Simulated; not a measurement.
# Ni2Eu3Zn2P4, PBE: a self-consistent calculation at fixed positions

Program: an electronic-structure code (development build), plane waves with its own PAW datasets. The cell is a known structure type with other elements put in, at an estimated volume. It was generated, and needn't be a real material.

## Input

Lengths are in Å, energies in eV and positions fractional. Keys for the starting density, mixing and convergence are left out.

```yaml
crystal:
  lattice:
    - [4.08509, 0.0, 0.0]
    - [-2.042545, 3.537796, 0.0]
    - [0.0, 0.0, 14.9721]
  atoms:
    - { symbol: Ni, position: [0.3333, 0.6667, 0.1364] }
    - { symbol: Ni, position: [0.6667, 0.3333, 0.8636] }
    - { symbol: Eu, position: [0.0, 0.0, 0.0] }
    - { symbol: Zn, position: [0.3333, 0.6667, 0.5596] }
    - { symbol: Zn, position: [0.6667, 0.3333, 0.4404] }
    - { symbol: Eu, position: [0.0, 0.0, 0.2729] }
    - { symbol: Eu, position: [0.0, 0.0, 0.7271] }
    - { symbol: P, position: [0.3333, 0.6667, 0.8641] }
    - { symbol: P, position: [0.6667, 0.3333, 0.1359] }
    - { symbol: P, position: [0.3333, 0.6667, 0.394] }
    - { symbol: P, position: [0.6667, 0.3333, 0.606] }
kpoints:
  mp_grid: { grid: [5, 5, 2], shift: [0.0, 0.0, 0.5] }
magnetization:
  spin_polarized: false
scf:
  occupations: { method: fermi_dirac, width: 0.0166 }
  lower_state_search: "off"
hamiltonian:
  pseudopotentials: { kind: paw }
  xc: pbe
basis:
  ecutwfc: 420
```

## Result

- Free energy: -47628.7262 eV per cell, -4329.8842 eV per atom (its zero depends on the PAW datasets)
- Energy extrapolated to zero smearing: -47628.6816 eV per cell
- Valence electrons: 131
- k-points at the start of the run: 15
- Spin: not polarised

Electrons near each atom are the smooth valence density's integral over a sphere (radii in Å: Ni 1.38, Eu 1.40, Zn 1.40, P 1.39). The spheres may overlap, only waves up to 11 Å⁻¹ are summed, and the values aren't ionic charges.

| Atom | Electrons |
|---|---|
| Ni 1 | 17.70 |
| Ni 2 | 17.70 |
| Eu 3 | 14.71 |
| Zn 4 | 11.34 |
| Zn 5 | 11.34 |
| Eu 6 | 14.75 |
| Eu 7 | 14.75 |
| P 8 | 4.62 |
| P 9 | 4.62 |
| P 10 | 4.63 |
| P 11 | 4.63 |

Long-wave Fourier components of the smooth valence density, as its integral over the cell times exp(-iG·r), in electrons:

| h k l | d, Å | Re | Im |
|---|---|---|---|
| 0 0 1 | 14.972 | 11.9 | 0.00 |
| 0 0 2 | 7.486 | -1.61 | 0.00 |
| 0 0 3 | 4.991 | -14.6 | 0.00 |
| 0 0 4 | 3.743 | -6.48 | 0.00 |
| 0 1 0 | 3.538 | 4.26 | 0.00 |
| 1 0 0 | 3.538 | 4.26 | 0.00 |
| 1 -1 0 | 3.538 | 4.23 | 0.00 |
| 0 1 1 | 3.443 | 19.6 | 0.00 |
| 0 1 -1 | 3.443 | -5.84 | 0.00 |
| 1 0 1 | 3.443 | -5.84 | 0.00 |
| 1 0 -1 | 3.443 | 19.6 | 0.00 |
| 1 -1 1 | 3.443 | 19.6 | 0.00 |
| 1 -1 -1 | 3.443 | -5.84 | 0.00 |
| 0 1 2 | 3.199 | 13.4 | 0.00 |

A later search on this cell and these settings reached a state 3.7 meV per atom lower, so the state above isn't the ground state.
